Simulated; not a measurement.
# MnO3Ca, PBEsol +U: a self-consistent calculation at fixed positions

Program: an electronic-structure code (development build), plane waves with its own PAW datasets. The cell is a known structure type with other elements put in, at an estimated volume. It was generated, and needn't be a real material.

## Input

Lengths are in Å, energies in eV and positions fractional. Keys for the starting density, mixing and convergence are left out.

```yaml
crystal:
  lattice:
    - [3.72487587, 0.0, 0.0]
    - [0.0, 3.72487587, 0.0]
    - [0.0, 0.0, 3.72487587]
  atoms:
    - { symbol: Mn, position: [0.0, 0.0, 0.0], spin: 3.0 }
    - { symbol: O, position: [0.5, 0.0, 0.0] }
    - { symbol: O, position: [0.0, 0.5, 0.0] }
    - { symbol: O, position: [0.0, 0.0, 0.5] }
    - { symbol: Ca, position: [0.5, 0.5, 0.5] }
kpoints:
  mp_grid: { grid: [5, 5, 5], shift: [0.0, 0.0, 0.0] }
magnetization:
  spin_polarized: true
scf:
  occupations: { method: gaussian, width: 0.083 }
hamiltonian:
  pseudopotentials: { kind: paw }
  xc: pbesol
  hubbard:
    projectors: all-electron-ortho-atomic
    sites: [{ species: Mn, l: d, u_eff: 3.68 }]
basis:
  ecutwfc: 420
```

## Result

- Free energy: -7346.2224 eV per cell, -1469.2445 eV per atom (its zero depends on the PAW datasets)
- Energy extrapolated to zero smearing: -7346.2197 eV per cell
- Valence electrons: 43
- k-points at the start of the run: 10
- Spin: collinear
- Total spin moment of the cell: about 3.2 μB

Electrons near each atom are the smooth valence density's integral over a sphere (radii in Å: Mn 1.40, O 0.95, Ca 1.40). The spheres may overlap, only waves up to 11 Å⁻¹ are summed, and the values aren't ionic charges. The spin moments are the program's own, from other spheres that don't overlap.

| Atom | Electrons | Spin moment, μB |
|---|---|---|
| Mn 1 | 16.23 | 2.58 |
| O 2 | 5.74 | 0.06 |
| O 3 | 5.74 | 0.06 |
| O 4 | 5.74 | 0.06 |
| Ca 5 | 8.46 | 0.01 |

Eigenvalues of the Hubbard occupation matrices (spin up; spin down):

- Mn 1 3d: 0.50 0.50 0.99 0.99 0.99; 0.16 0.16 0.16 0.30 0.30

Long-wave Fourier components of the smooth valence density, as its integral over the cell times exp(-iG·r), in electrons:

| h k l | d, Å | Re | Im |
|---|---|---|---|
| 0 0 1 | 3.725 | 9.78 | 0.00 |
| 0 1 0 | 3.725 | 9.78 | 0.00 |
| 1 0 0 | 3.725 | 9.78 | 0.00 |
| 0 1 1 | 2.634 | 10.2 | 0.00 |
| 0 1 -1 | 2.634 | 10.2 | 0.00 |
| 1 0 1 | 2.634 | 10.2 | 0.00 |
| 1 0 -1 | 2.634 | 10.2 | 0.00 |
| 1 1 0 | 2.634 | 10.2 | 0.00 |
| 1 -1 0 | 2.634 | 10.2 | 0.00 |
| 1 1 1 | 2.151 | -5.96 | 0.00 |
| 1 1 -1 | 2.151 | -5.96 | 0.00 |
| 1 -1 1 | 2.151 | -5.96 | 0.00 |
| 1 -1 -1 | 2.151 | -5.96 | 0.00 |
| 0 0 2 | 1.862 | 18.2 | 0.00 |

This state isn't known to be the ground state.
